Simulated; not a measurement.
# BInYb3, r2SCAN: a self-consistent calculation at fixed positions

Program: an electronic-structure code (development build), plane waves with its own PAW datasets. The cell is a known structure type with other elements put in, then strained and with its atoms displaced. It was generated, and needn't be a real material.

## Input

Lengths are in Å, energies in eV and positions fractional. Keys for the starting density, mixing and convergence are left out.

```yaml
crystal:
  lattice:
    - [4.83049, 0.037621, 0.088152]
    - [0.037621, 4.887355, -0.112604]
    - [0.088152, -0.112604, 4.746133]
  atoms:
    - { symbol: B, position: [0.520663, 0.490941, 0.484721] }
    - { symbol: In, position: [0.972806, 0.979378, 0.020004] }
    - { symbol: Yb, position: [0.02642, 0.495799, 0.501487] }
    - { symbol: Yb, position: [0.504827, 0.012671, 0.487331] }
    - { symbol: Yb, position: [0.475212, 0.502983, 0.02161] }
kpoints:
  mp_grid: { grid: [4, 4, 4], shift: [0.5, 0.0, 0.0] }
magnetization:
  spin_polarized: false
scf:
  occupations: { method: fermi_dirac }
  lower_state_search: standard
hamiltonian:
  pseudopotentials: { kind: paw }
  xc: r2scan
basis:
  ecutwfc: 500
```

## Result

- Free energy: -47186.1477 eV per cell, -9437.2295 eV per atom (its zero depends on the PAW datasets)
- Energy extrapolated to zero smearing: -47185.9657 eV per cell
- Valence electrons: 88
- k-points at the start of the run: 32
- Spin: not polarised

Electrons near each atom are the smooth valence density's integral over a sphere (radii in Å: B 1.15, In 1.40, Yb 1.40). The spheres may overlap, only waves up to 11 Å⁻¹ are summed, and the values aren't ionic charges.

| Atom | Electrons |
|---|---|
| B 1 | 2.97 |
| In 2 | 11.54 |
| Yb 3 | 22.17 |
| Yb 4 | 22.16 |
| Yb 5 | 22.23 |

Long-wave Fourier components of the smooth valence density, as its integral over the cell times exp(-iG·r), in electrons:

| h k l | d, Å | Re | Im |
|---|---|---|---|
| 0 1 0 | 4.883 | -12.4 | -0.57 |
| 1 0 0 | 4.827 | -12.4 | -3.78 |
| 0 0 1 | 4.740 | -12.4 | -5.71 |
| 0 1 -1 | 3.484 | -7.24 | 3.45 |
| 1 1 0 | 3.462 | -7.59 | 9.24 |
| 1 0 1 | 3.447 | -7.08 | 3.97 |
| 1 -1 0 | 3.405 | -7.27 | 5.54 |
| 0 1 1 | 3.324 | -7.11 | 3.32 |
| 1 0 -1 | 3.321 | -6.88 | -2.16 |
| 1 -1 1 | 2.846 | 53.0 | -1.03 |
| 1 1 -1 | 2.805 | 51.4 | 2.38 |
| 1 1 1 | 2.787 | 52.4 | -1.64 |
| 1 -1 -1 | 2.691 | 50.5 | 2.92 |
| 0 2 0 | 2.441 | 49.5 | -0.32 |

This state isn't known to be the ground state.
